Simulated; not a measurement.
# NiMn3N, a composed functional: a self-consistent calculation at fixed positions

Program: an electronic-structure code (development build), plane waves with its own PAW datasets. The cell is strained, with displaced atoms. It was generated, and needn't be a real material.

## Input

Lengths are in Å, energies in eV and positions fractional. Keys for the starting density, mixing and convergence are left out.

```yaml
crystal:
  lattice:
    - [3.89152, 0.017804, 0.095769]
    - [0.017804, 3.983602, 0.075385]
    - [0.095769, 0.075385, 3.997311]
  atoms:
    - { symbol: Ni, position: [0.934813, 0.972965, 0.011723], spin: 2.0 }
    - { symbol: Mn, position: [0.947099, 0.491945, 0.515534], spin: 4.5 }
    - { symbol: Mn, position: [0.481374, 0.997395, 0.529924], spin: 4.5 }
    - { symbol: Mn, position: [0.508813, 0.575233, 0.066544], spin: 4.5 }
    - { symbol: "N", position: [0.526868, 0.461279, 0.479652], spin: 0.0 }
kpoints:
  mp_grid: { grid: [3, 3, 3], shift: [0, 0, 0] }
magnetization:
  spin_polarized: true
scf:
  occupations: { method: fermi_dirac }
hamiltonian:
  pseudopotentials: { kind: paw }
  xc:
    exchange: pbe
    correlation: pbe
    exx: [{ coeff: 0.259, omega: 0.799 }, { coeff: 0.047 }]
basis:
  ecutwfc: 420
```

## Result

The hybrid ran on the mesh above. Its free energy and density were then corrected to a 5×5×5 mesh, by adding the change that a PBE run showed between the two meshes.

- Free energy: -17914.9108 eV per cell, -3582.9822 eV per atom (its zero depends on the PAW datasets)
- Valence electrons: 68
- k-points at the start of the run: 14
- Spin: collinear
- Total spin moment of the cell: about 4.1 μB

Electrons near each atom are the smooth valence density's integral over a sphere (radii in Å: Ni 1.38, Mn 1.40, N 1.02). The spheres may overlap, only waves up to 11 Å⁻¹ are summed, and the values aren't ionic charges. The spin moments are the program's own, from other spheres that don't overlap.

| Atom | Electrons | Spin moment, μB |
|---|---|---|
| Ni 1 | 17.64 | 0.63 |
| Mn 2 | 15.19 | -2.82 |
| Mn 3 | 14.76 | 3.22 |
| Mn 4 | 15.17 | 2.84 |
| N 5 | 5.49 | -0.05 |

Long-wave Fourier components of the smooth valence density, as the integral over the cell of the density times exp(-iG·r), in electrons:

| h k l | d, Å | Re | Im |
|---|---|---|---|
| 0 0 1 | 3.992 | -1.38 | -3.12 |
| 0 1 0 | 3.981 | 0.59 | 6.69 |
| 1 0 0 | 3.888 | -2.39 | 9.91 |
| 0 1 1 | 2.873 | 10.2 | 11.7 |
| 1 0 1 | 2.855 | 7.15 | 5.82 |
| 1 1 0 | 2.792 | 3.73 | -2.52 |
| 1 -1 0 | 2.771 | 5.41 | 2.01 |
| 0 1 -1 | 2.768 | 6.15 | 3.54 |
| 1 0 -1 | 2.720 | 5.83 | 0.45 |
| 1 1 1 | 2.357 | 29.8 | 0.11 |
| 1 -1 1 | 2.285 | 34.3 | 3.46 |
| 1 -1 -1 | 2.267 | 30.3 | 16.7 |
| 1 1 -1 | 2.225 | 30.0 | 12.7 |
| 0 0 2 | 1.996 | 31.8 | -10.8 |

This state isn't known to be the ground state. The atoms' spin moments are those before the correction to the finer mesh.
